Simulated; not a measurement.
# Au4O4Rb4, RPBE: a self-consistent calculation at fixed positions

Program: an electronic-structure code (development build), plane waves with its own PAW datasets. The cell is a known structure type with other elements put in, then strained and with its atoms displaced. It was generated, and needn't be a real material.

## Input

Lengths are in Å, energies in eV and positions fractional. Keys for the starting density, mixing and convergence are left out.

```yaml
crystal:
  lattice:
    - [-0.006438, 0.042904, 5.505528]
    - [4.872277, -4.871225, 2.709144]
    - [4.819902, 4.812413, -2.720526]
  atoms:
    - { symbol: Au, position: [0.147978, 0.998014, 0.291092] }
    - { symbol: Au, position: [0.144585, 0.705711, 0.995709] }
    - { symbol: Au, position: [0.852389, 0.001956, 0.71319] }
    - { symbol: Au, position: [0.85738, 0.286633, 0.998858] }
    - { symbol: O, position: [0.000556, 0.293355, 0.289653] }
    - { symbol: O, position: [0.294899, 0.710345, 0.292091] }
    - { symbol: O, position: [0.013, 0.711696, 0.709417] }
    - { symbol: O, position: [0.701654, 0.294437, 0.711608] }
    - { symbol: Rb, position: [0.181872, 0.323944, 0.684084] }
    - { symbol: Rb, position: [0.503405, 0.315657, 0.316882] }
    - { symbol: Rb, position: [0.811254, 0.69023, 0.315878] }
    - { symbol: Rb, position: [0.496377, 0.685817, 0.671739] }
kpoints:
  mp_grid: { grid: [4, 3, 3], shift: [0.0, 0.0, 0.0] }
magnetization:
  spin_polarized: false
scf:
  occupations: { method: fermi_dirac }
  lower_state_search: "off"
hamiltonian:
  pseudopotentials: { kind: paw }
  xc: rpbe
basis:
  ecutwfc: 420
```

## Result

- Free energy: -68025.6625 eV per cell, -5668.8052 eV per atom (its zero depends on the PAW datasets)
- Energy extrapolated to zero smearing: -68025.6625 eV per cell
- Valence electrons: 136
- k-points at the start of the run: 19
- Spin: not polarised

Electrons near each atom are the smooth valence density's integral over a sphere (radii in Å: Au 1.40, O 0.95, Rb 1.40). The spheres may overlap, only waves up to 11 Å⁻¹ are summed, and the values aren't ionic charges.

| Atom | Electrons |
|---|---|
| Au 1 | 18.08 |
| Au 2 | 18.14 |
| Au 3 | 18.09 |
| Au 4 | 18.18 |
| O 5 | 5.69 |
| O 6 | 5.70 |
| O 7 | 5.72 |
| O 8 | 5.71 |
| Rb 9 | 7.54 |
| Rb 10 | 7.54 |
| Rb 11 | 7.54 |
| Rb 12 | 7.55 |

Long-wave Fourier components of the smooth valence density, as the integral over the cell of the density times exp(-iG·r), in electrons:

| h k l | d, Å | Re | Im |
|---|---|---|---|
| 0 1 0 | 6.907 | 7.65 | 0.17 |
| 0 0 1 | 6.824 | 7.56 | 0.48 |
| 0 1 -1 | 4.863 | -10.0 | -0.47 |
| 0 1 1 | 4.846 | -9.59 | -1.23 |
| 1 0 0 | 4.823 | 38.0 | -0.54 |
| 1 0 -1 | 4.791 | 39.1 | -0.26 |
| 1 1 0 | 4.782 | 38.8 | 0.67 |
| 1 1 -1 | 4.759 | 39.3 | -0.04 |
| 0 2 0 | 3.453 | -26.6 | 0.08 |
| 1 -1 0 | 3.447 | -9.13 | 1.05 |
| 1 -1 -1 | 3.432 | -7.84 | 1.52 |
| 1 0 1 | 3.422 | -6.73 | 0.92 |
| 0 0 2 | 3.412 | -26.2 | 1.22 |
| 1 1 1 | 3.405 | -9.59 | 1.51 |

This state isn't known to be the ground state.
